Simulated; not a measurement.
# Na2N2O6, r2SCAN: a self-consistent calculation at fixed positions

Program: an electronic-structure code (development build), plane waves with its own PAW datasets. The cell is strained, with displaced atoms. It was generated, and needn't be a real material.

## Input

Lengths are in Å, energies in eV and positions fractional. Keys for the starting density, mixing and convergence are left out.

```yaml
crystal:
  lattice:
    - [5.159585, -0.056113, -0.044179]
    - [-2.628388, 4.315217, -0.059703]
    - [-2.644846, 1.352664, 5.562724]
  atoms:
    - { symbol: Na, position: [0.004046, 0.994045, 0.016903] }
    - { symbol: Na, position: [0.518631, 0.472004, 0.50731] }
    - { symbol: "N", position: [0.275333, 0.782399, 0.750996] }
    - { symbol: "N", position: [0.756211, 0.254192, 0.244173] }
    - { symbol: O, position: [0.49699, 0.762417, 0.754595] }
    - { symbol: O, position: [0.268402, 0.013829, 0.767595] }
    - { symbol: O, position: [0.000777, 0.48689, 0.769494] }
    - { symbol: O, position: [0.512244, 0.242377, 0.258136] }
    - { symbol: O, position: [0.759383, 0.010642, 0.254187] }
    - { symbol: O, position: [0.99733, 0.469344, 0.246276] }
kpoints:
  mp_grid: { grid: [4, 4, 3], shift: [0.0, 0.0, 0.5] }
magnetization:
  spin_polarized: false
scf:
  occupations: { method: methfessel_paxton, width: 0.0492 }
  lower_state_search: "off"
hamiltonian:
  pseudopotentials: { kind: paw }
  xc: r2scan
basis:
  ecutwfc: 500
```

## Result

- Free energy: -7151.2823 eV per cell, -715.1282 eV per atom (its zero depends on the PAW datasets)
- Energy extrapolated to zero smearing: -7151.2823 eV per cell
- Valence electrons: 64
- k-points at the start of the run: 26
- Spin: not polarised

Electrons near each atom are the smooth valence density's integral over a sphere (radii in Å: Na 1.40, N 1.02, O 0.95). The spheres may overlap, only waves up to 11 Å⁻¹ are summed, and the values aren't ionic charges.

| Atom | Electrons |
|---|---|
| Na 1 | 8.36 |
| Na 2 | 8.36 |
| N 3 | 6.58 |
| N 4 | 7.32 |
| O 5 | 6.12 |
| O 6 | 6.03 |
| O 7 | 5.73 |
| O 8 | 6.01 |
| O 9 | 6.13 |
| O 10 | 6.30 |

Long-wave Fourier components of the smooth valence density, as its integral over the cell times exp(-iG·r), in electrons:

| h k l | d, Å | Re | Im |
|---|---|---|---|
| 0 0 1 | 5.564 | 1.30 | -0.57 |
| 1 -1 -1 | 4.308 | -1.41 | 2.01 |
| 1 0 0 | 4.197 | -0.59 | 1.13 |
| 0 1 0 | 4.188 | 1.41 | -3.36 |
| 1 -1 0 | 3.943 | -4.01 | -1.34 |
| 1 0 -1 | 3.932 | -2.13 | 0.90 |
| 0 1 1 | 3.754 | -2.94 | 1.34 |
| 0 1 -1 | 3.048 | 27.9 | 1.94 |
| 1 -1 -2 | 3.042 | 28.0 | -0.73 |
| 1 0 1 | 2.969 | 28.7 | -3.83 |
| 0 0 2 | 2.782 | -17.9 | 0.49 |
| 1 0 -2 | 2.700 | -0.37 | 0.86 |
| 1 -1 1 | 2.679 | 0.16 | 0.93 |
| 0 1 2 | 2.586 | -1.02 | 0.46 |

This state isn't known to be the ground state.
